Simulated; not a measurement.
# TmMn6P6, a composed functional: a self-consistent calculation at fixed positions

Program: an electronic-structure code (development build), plane waves with its own PAW datasets. The cell is a known structure type with other elements put in, at an estimated volume. It was generated, and needn't be a real material.

## Input

Lengths are in Å, energies in eV and positions fractional. Keys for the starting density, mixing and convergence are left out.

```yaml
crystal:
  lattice:
    - [5.205462, 0.0, 0.0]
    - [-2.602731, 4.508064, 0.0]
    - [0.0, 0.0, 8.131049]
  atoms:
    - { symbol: Tm, position: [0.0, 0.0, 0.0] }
    - { symbol: Mn, position: [0.5, 0.0, 0.249] }
    - { symbol: Mn, position: [0.5, 0.5, 0.249] }
    - { symbol: Mn, position: [0.0, 0.5, 0.249] }
    - { symbol: Mn, position: [0.0, 0.5, 0.751] }
    - { symbol: Mn, position: [0.5, 0.5, 0.751] }
    - { symbol: Mn, position: [0.5, 0.0, 0.751] }
    - { symbol: P, position: [0.3333, 0.6667, 0.5] }
    - { symbol: P, position: [0.6666, 0.3333, 0.5] }
    - { symbol: P, position: [0.3333, 0.6667, 0.0] }
    - { symbol: P, position: [0.6666, 0.3333, 0.0] }
    - { symbol: P, position: [0.0, 0.0, 0.3487] }
    - { symbol: P, position: [0.0, 0.0, 0.6513] }
kpoints:
  mp_grid: { grid: [4, 4, 3], shift: [0.0, 0.0, 0.5] }
magnetization:
  spin_polarized: false
scf:
  occupations: { method: gaussian, width: 0.0566 }
  lower_state_search: standard
hamiltonian:
  pseudopotentials: { kind: paw }
  xc: { exchange: r2scan, correlation: pbe }
basis:
  ecutwfc: 500
```

## Result

- Free energy: -40893.7684 eV per cell, -3145.6745 eV per atom (its zero depends on the PAW datasets)
- Energy extrapolated to zero smearing: -40893.7349 eV per cell
- Valence electrons: 143
- k-points at the start of the run: 14
- Spin: not polarised

Electrons near each atom are the smooth valence density's integral over a sphere (radii in Å: Tm 1.40, Mn 1.40, P 1.39). The spheres may overlap, only waves up to 11 Å⁻¹ are summed, and the values aren't ionic charges.

| Atom | Electrons |
|---|---|
| Tm 1 | 20.91 |
| Mn 2 | 14.66 |
| Mn 3 | 14.67 |
| Mn 4 | 14.67 |
| Mn 5 | 14.67 |
| Mn 6 | 14.67 |
| Mn 7 | 14.66 |
| P 8 | 4.54 |
| P 9 | 4.54 |
| P 10 | 4.71 |
| P 11 | 4.71 |
| P 12 | 4.41 |
| P 13 | 4.41 |

Long-wave Fourier components of the smooth valence density, as its integral over the cell times exp(-iG·r), in electrons:

| h k l | d, Å | Re | Im |
|---|---|---|---|
| 0 0 1 | 8.131 | 17.1 | 0.00 |
| 0 1 0 | 4.508 | -6.29 | 0.00 |
| 1 0 0 | 4.508 | -6.30 | 0.00 |
| 1 -1 0 | 4.508 | -6.30 | 0.00 |
| 0 0 2 | 4.066 | -44.9 | 0.00 |
| 0 1 1 | 3.943 | 14.7 | 0.00 |
| 0 1 -1 | 3.943 | 14.7 | 0.00 |
| 1 0 1 | 3.943 | 14.7 | 0.00 |
| 1 0 -1 | 3.943 | 14.7 | 0.00 |
| 1 -1 1 | 3.943 | 14.7 | 0.00 |
| 1 -1 -1 | 3.943 | 14.7 | 0.00 |
| 0 1 2 | 3.019 | 32.0 | 0.00 |
| 0 1 -2 | 3.019 | 32.0 | 0.00 |
| 1 0 2 | 3.019 | 32.0 | 0.00 |

This state isn't known to be the ground state.
